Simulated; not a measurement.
# Eu2Ge2Se8Cd2, r2SCAN: a self-consistent calculation at fixed positions

Program: an electronic-structure code (development build), plane waves with its own PAW datasets. The cell is strained, with displaced atoms. It was generated, and needn't be a real material.

## Input

Lengths are in Å, energies in eV and positions fractional. Keys for the starting density, mixing and convergence are left out.

```yaml
crystal:
  lattice:
    - [-11.028721, 0.127933, -0.03155]
    - [0.073014, -5.530088, 3.208065]
    - [-0.053431, 5.665051, 3.422976]
  atoms:
    - { symbol: Eu, position: [0.498461, 0.623961, 0.610017] }
    - { symbol: Eu, position: [0.002388, 0.651282, 0.660748] }
    - { symbol: Ge, position: [0.243453, 0.938288, 0.362797] }
    - { symbol: Ge, position: [0.758165, 0.378807, 0.95484] }
    - { symbol: Se, position: [0.246161, 0.357382, 0.461915] }
    - { symbol: Se, position: [0.76041, 0.491024, 0.366214] }
    - { symbol: Se, position: [0.430886, 0.699733, 0.163462] }
    - { symbol: Se, position: [0.584936, 0.155284, 0.693517] }
    - { symbol: Se, position: [0.080887, 0.707308, 0.166215] }
    - { symbol: Se, position: [0.915807, 0.159589, 0.723379] }
    - { symbol: Se, position: [0.748381, 0.748198, 0.919417] }
    - { symbol: Se, position: [0.236952, 0.930994, 0.735213] }
    - { symbol: Cd, position: [0.256768, 0.381403, 0.033614] }
    - { symbol: Cd, position: [0.747198, 0.027487, 0.361496] }
kpoints:
  mp_grid: { grid: [2, 3, 3], shift: [0.0, 0.0, 0.0] }
magnetization:
  spin_polarized: false
scf:
  occupations: { method: fermi_dirac }
  lower_state_search: standard
hamiltonian:
  pseudopotentials: { kind: paw }
  xc: r2scan
basis:
  ecutwfc: 500
```

## Result

- Free energy: -86525.8423 eV per cell, -6180.4173 eV per atom (its zero depends on the PAW datasets)
- Energy extrapolated to zero smearing: -86525.6705 eV per cell
- Valence electrons: 230
- k-points at the start of the run: 10
- Spin: not polarised

Electrons near each atom are the smooth valence density's integral over a sphere (radii in Å: Eu 1.40, Ge 1.40, Se 1.40, Cd 1.40). The spheres may overlap, only waves up to 11 Å⁻¹ are summed, and the values aren't ionic charges.

| Atom | Electrons |
|---|---|
| Eu 1 | 14.59 |
| Eu 2 | 14.63 |
| Ge 3 | 13.01 |
| Ge 4 | 12.97 |
| Se 5 | 15.05 |
| Se 6 | 15.03 |
| Se 7 | 15.02 |
| Se 8 | 15.04 |
| Se 9 | 15.12 |
| Se 10 | 15.09 |
| Se 11 | 15.07 |
| Se 12 | 15.08 |
| Cd 13 | 18.72 |
| Cd 14 | 18.65 |

Long-wave Fourier components of the smooth valence density, as the integral over the cell of the density times exp(-iG·r), in electrons:

| h k l | d, Å | Re | Im |
|---|---|---|---|
| 1 0 0 | 11.026 | 2.10 | 1.28 |
| 0 0 1 | 5.803 | -13.6 | 7.79 |
| 0 1 0 | 5.605 | -13.9 | 14.0 |
| 0 1 -1 | 5.593 | -34.7 | -3.97 |
| 2 0 0 | 5.513 | -57.4 | -1.76 |
| 1 0 1 | 5.149 | -9.40 | 3.44 |
| 1 0 -1 | 5.122 | 16.4 | -4.95 |
| 1 -1 1 | 5.035 | 19.2 | 1.59 |
| 1 -1 0 | 5.031 | -7.60 | 2.15 |
| 1 1 0 | 4.963 | 12.2 | 4.74 |
| 1 1 -1 | 4.942 | -15.1 | -0.35 |
| 2 0 1 | 4.010 | -7.84 | 35.4 |
| 2 0 -1 | 3.985 | -9.39 | -26.5 |
| 2 -1 1 | 3.973 | -0.26 | 0.33 |

This state isn't known to be the ground state. Spin polarisation was switched off, and a magnetic state may lie much lower.
